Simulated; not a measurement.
# O5Ga2In2, PBE0: a self-consistent calculation at fixed positions

Program: an electronic-structure code (development build), plane waves with its own PAW datasets. The cell is a crystal's, with a point defect. It was generated, and needn't be a real material.

## Input

Lengths are in Å, energies in eV and positions fractional. Keys for the starting density, mixing and convergence are left out.

```yaml
crystal:
  lattice:
    - [1.589547, 2.779061, 0.001194]
    - [-1.605171, 2.788081, 0.003205]
    - [-0.007314, 0.009237, 11.686825]
  atoms:
    - { symbol: O, position: [0.329138, 0.233195, 0.095027] }
    - { symbol: O, position: [0.685868, 0.652192, 0.576549] }
    - { symbol: O, position: [0.247763, 0.331519, 0.418279] }
    - { symbol: O, position: [0.686057, 0.639596, 0.920263] }
    - { symbol: O, position: [0.05366, 0.95894, 0.744061] }
    - { symbol: Ga, position: [0.395753, 0.329428, 0.255582] }
    - { symbol: Ga, position: [0.738936, 0.704821, 0.765769] }
    - { symbol: In, position: [0.875992, 0.05175, 0.999954] }
    - { symbol: In, position: [0.990988, 0.044971, 0.478553] }
kpoints:
  mp_grid: { grid: [4, 4, 1], shift: [0, 0, 0] }
magnetization:
  spin_polarized: false
scf:
  occupations: { method: gaussian, width: 0.0986 }
hamiltonian:
  pseudopotentials: { kind: paw }
  xc: pbe0
basis:
  ecutwfc: 420
```

## Result

The hybrid ran on the mesh above. Its free energy and density were then corrected to a 6×6×2 mesh, by adding the change that a PBE run showed between the two meshes.

- Free energy: -21600.2100 eV per cell, -2400.0233 eV per atom (its zero depends on the PAW datasets)
- Valence electrons: 82
- k-points at the start of the run: 10
- Spin: not polarised

Electrons near each atom are the smooth valence density's integral over a sphere (radii in Å: O 0.95, Ga 1.40, In 1.40). The spheres may overlap, only waves up to 11 Å⁻¹ are summed, and the values aren't ionic charges.

| Atom | Electrons |
|---|---|
| O 1 | 5.85 |
| O 2 | 5.76 |
| O 3 | 6.05 |
| O 4 | 5.95 |
| O 5 | 5.94 |
| Ga 6 | 12.22 |
| Ga 7 | 13.74 |
| In 8 | 12.32 |
| In 9 | 12.67 |

Long-wave Fourier components of the smooth valence density, as its integral over the cell times exp(-iG·r), in electrons:

| h k l | d, Å | Re | Im |
|---|---|---|---|
| 0 0 1 | 11.687 | 0.27 | 3.51 |
| 0 0 2 | 5.843 | 4.30 | 5.05 |
| 0 0 3 | 3.896 | -2.16 | -7.89 |
| 0 0 4 | 2.922 | 26.4 | 0.46 |
| 1 1 0 | 2.784 | -3.84 | 2.86 |
| 0 1 0 | 2.778 | 4.17 | -3.47 |
| 1 0 0 | 2.764 | 3.33 | 7.19 |
| 1 1 1 | 2.709 | 15.8 | 2.12 |
| 1 1 -1 | 2.707 | -18.0 | 4.64 |
| 0 1 1 | 2.704 | -22.6 | 3.55 |
| 0 1 -1 | 2.701 | 26.0 | -2.97 |
| 1 0 -1 | 2.690 | 16.4 | -2.72 |
| 1 0 1 | 2.690 | -23.4 | 14.9 |
| 1 1 2 | 2.514 | 11.4 | -5.39 |

This state isn't known to be the ground state.
